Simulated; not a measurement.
# Pt3S4Cs2, a composed functional: a self-consistent calculation at fixed positions

Program: an electronic-structure code (development build), plane waves with its own PAW datasets. The cell is a slab in vacuum. It was generated, and needn't be a real material.

## Input

Lengths are in Å, energies in eV and positions fractional. Keys for the starting density, mixing and convergence are left out.

```yaml
crystal:
  lattice:
    - [7.625635, 0.0, 0.0]
    - [1.306667, -6.199637, 0.0]
    - [0.0, 0.0, 21.07318095]
  atoms:
    - { symbol: Pt, position: [0.040193, 0.057227, 0.42177523] }
    - { symbol: S, position: [0.47322, 0.672282, 0.59664371] }
    - { symbol: S, position: [0.861727, 0.83317, 0.48966565] }
    - { symbol: S, position: [0.771819, 0.385464, 0.40335629] }
    - { symbol: S, position: [0.301701, 0.777541, 0.42495392] }
    - { symbol: Pt, position: [0.038923, 0.530837, 0.41954527] }
    - { symbol: Pt, position: [0.169402, 0.788311, 0.53762761] }
    - { symbol: Cs, position: [0.861714, 0.333902, 0.58024757] }
    - { symbol: Cs, position: [0.414778, 0.213464, 0.50451732] }
kpoints:
  mp_grid: { grid: [3, 3, 1], shift: [0.5, 0.0, 0.0] }
magnetization:
  spin_polarized: false
scf:
  occupations: { method: fermi_dirac }
  lower_state_search: "off"
hamiltonian:
  pseudopotentials: { kind: paw }
  xc: { exchange: r2scan, correlation: pbe }
efield:
  axis: 3
  dipole_correction: true
  amplitude: 0.206
basis:
  ecutwfc: 500
```

## Result

- Free energy: -52598.4278 eV per cell, -5844.2698 eV per atom (its zero depends on the PAW datasets)
- Energy extrapolated to zero smearing: -52598.2735 eV per cell
- Valence electrons: 96
- k-points at the start of the run: 5
- Spin: not polarised

Electrons near each atom are the smooth valence density's integral over a sphere (radii in Å: Pt 1.40, S 1.32, Cs 1.40). The spheres may overlap, only waves up to 11 Å⁻¹ are summed, and the values aren't ionic charges.

| Atom | Electrons |
|---|---|
| Pt 1 | 16.74 |
| S 2 | 5.10 |
| S 3 | 5.16 |
| S 4 | 5.13 |
| S 5 | 5.18 |
| Pt 6 | 16.68 |
| Pt 7 | 16.70 |
| Cs 8 | 6.69 |
| Cs 9 | 6.70 |

Long-wave Fourier components of the smooth valence density, as its integral over the cell times exp(-iG·r), in electrons:

| h k l | d, Å | Re | Im |
|---|---|---|---|
| 0 0 1 | 21.073 | -85.8 | -11.6 |
| 0 0 2 | 10.537 | 59.2 | 19.1 |
| 1 0 0 | 7.462 | 35.3 | -17.3 |
| 1 0 1 | 7.034 | -32.7 | 2.46 |
| 1 0 -1 | 7.034 | -30.0 | 30.9 |
| 0 0 3 | 7.024 | -25.6 | -20.2 |
| 0 1 0 | 6.200 | -1.64 | 11.2 |
| 1 0 2 | 6.089 | 22.8 | 8.77 |
| 1 0 -2 | 6.089 | 18.7 | -38.2 |
| 0 1 1 | 5.948 | -3.76 | -10.8 |
| 0 1 -1 | 5.948 | 3.97 | -11.0 |
| 0 1 2 | 5.343 | 10.3 | 9.80 |
| 0 1 -2 | 5.343 | -3.01 | 10.2 |
| 1 1 0 | 5.340 | 19.1 | -5.32 |

This state isn't known to be the ground state.
